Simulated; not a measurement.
# Be8Fe4, r2SCAN: a self-consistent calculation at fixed positions

Program: an electronic-structure code (development build), plane waves with its own PAW datasets. The cell is strained, with displaced atoms. It was generated, and needn't be a real material.

## Input

Lengths are in Å, energies in eV and positions fractional. Keys for the starting density, mixing and convergence are left out.

```yaml
crystal:
  lattice:
    - [4.185341, 0.209322, 0.018858]
    - [-1.911392, 3.567234, -0.092708]
    - [0.030683, -0.15646, 6.938861]
  atoms:
    - { symbol: Be, position: [0.832086, 0.64388, 0.25241] }
    - { symbol: Be, position: [0.186183, 0.83507, 0.752959] }
    - { symbol: Be, position: [0.346547, 0.159911, 0.249346] }
    - { symbol: Be, position: [0.167458, 0.331217, 0.746086] }
    - { symbol: Be, position: [0.839977, 0.170825, 0.251546] }
    - { symbol: Be, position: [0.661086, 0.838768, 0.757927] }
    - { symbol: Be, position: [0.999072, 0.0038, 0.000975] }
    - { symbol: Be, position: [0.00406, 0.002438, 0.498537] }
    - { symbol: Fe, position: [0.329777, 0.654249, 0.060889] }
    - { symbol: Fe, position: [0.661043, 0.322589, 0.556765] }
    - { symbol: Fe, position: [0.319157, 0.659107, 0.433233] }
    - { symbol: Fe, position: [0.674583, 0.333362, 0.934911] }
kpoints:
  mp_grid: { grid: [5, 5, 3], shift: [0.5, 0.5, 0.0] }
magnetization:
  spin_polarized: false
scf:
  occupations: { method: gaussian, width: 0.0112 }
  lower_state_search: "off"
hamiltonian:
  pseudopotentials: { kind: paw }
  xc: r2scan
basis:
  ecutwfc: 500
```

## Result

- Free energy: -18689.0447 eV per cell, -1557.4204 eV per atom (its zero depends on the PAW datasets)
- Energy extrapolated to zero smearing: -18689.0439 eV per cell
- Valence electrons: 80
- k-points at the start of the run: 38
- Spin: not polarised

Electrons near each atom are the smooth valence density's integral over a sphere (radii in Å: Be 1.31, Fe 1.40). The spheres may overlap, only waves up to 11 Å⁻¹ are summed, and the values aren't ionic charges.

| Atom | Electrons |
|---|---|
| Be 1 | 2.55 |
| Be 2 | 2.55 |
| Be 3 | 2.54 |
| Be 4 | 2.55 |
| Be 5 | 2.61 |
| Be 6 | 2.52 |
| Be 7 | 2.51 |
| Be 8 | 2.51 |
| Fe 9 | 15.96 |
| Fe 10 | 15.95 |
| Fe 11 | 15.97 |
| Fe 12 | 15.97 |

Long-wave Fourier components of the smooth valence density, as its integral over the cell times exp(-iG·r), in electrons:

| h k l | d, Å | Re | Im |
|---|---|---|---|
| 0 0 1 | 6.933 | -0.04 | -0.53 |
| 1 0 0 | 3.788 | -21.4 | -0.67 |
| 0 1 0 | 3.655 | -23.1 | -1.41 |
| 1 -1 0 | 3.476 | -23.2 | 0.59 |
| 0 0 2 | 3.467 | 31.5 | 1.72 |
| 1 0 -1 | 3.342 | 15.0 | 0.80 |
| 1 0 1 | 3.307 | -14.7 | 0.20 |
| 0 1 -1 | 3.297 | -15.3 | -0.50 |
| 0 1 1 | 3.174 | 13.3 | 1.62 |
| 1 -1 1 | 3.148 | 14.8 | 0.91 |
| 1 -1 -1 | 3.068 | -13.1 | 1.10 |
| 0 1 -2 | 2.575 | -14.4 | -0.29 |
| 1 0 -2 | 2.574 | -13.1 | -0.22 |
| 1 0 2 | 2.541 | -13.7 | 0.47 |

This state isn't known to be the ground state.
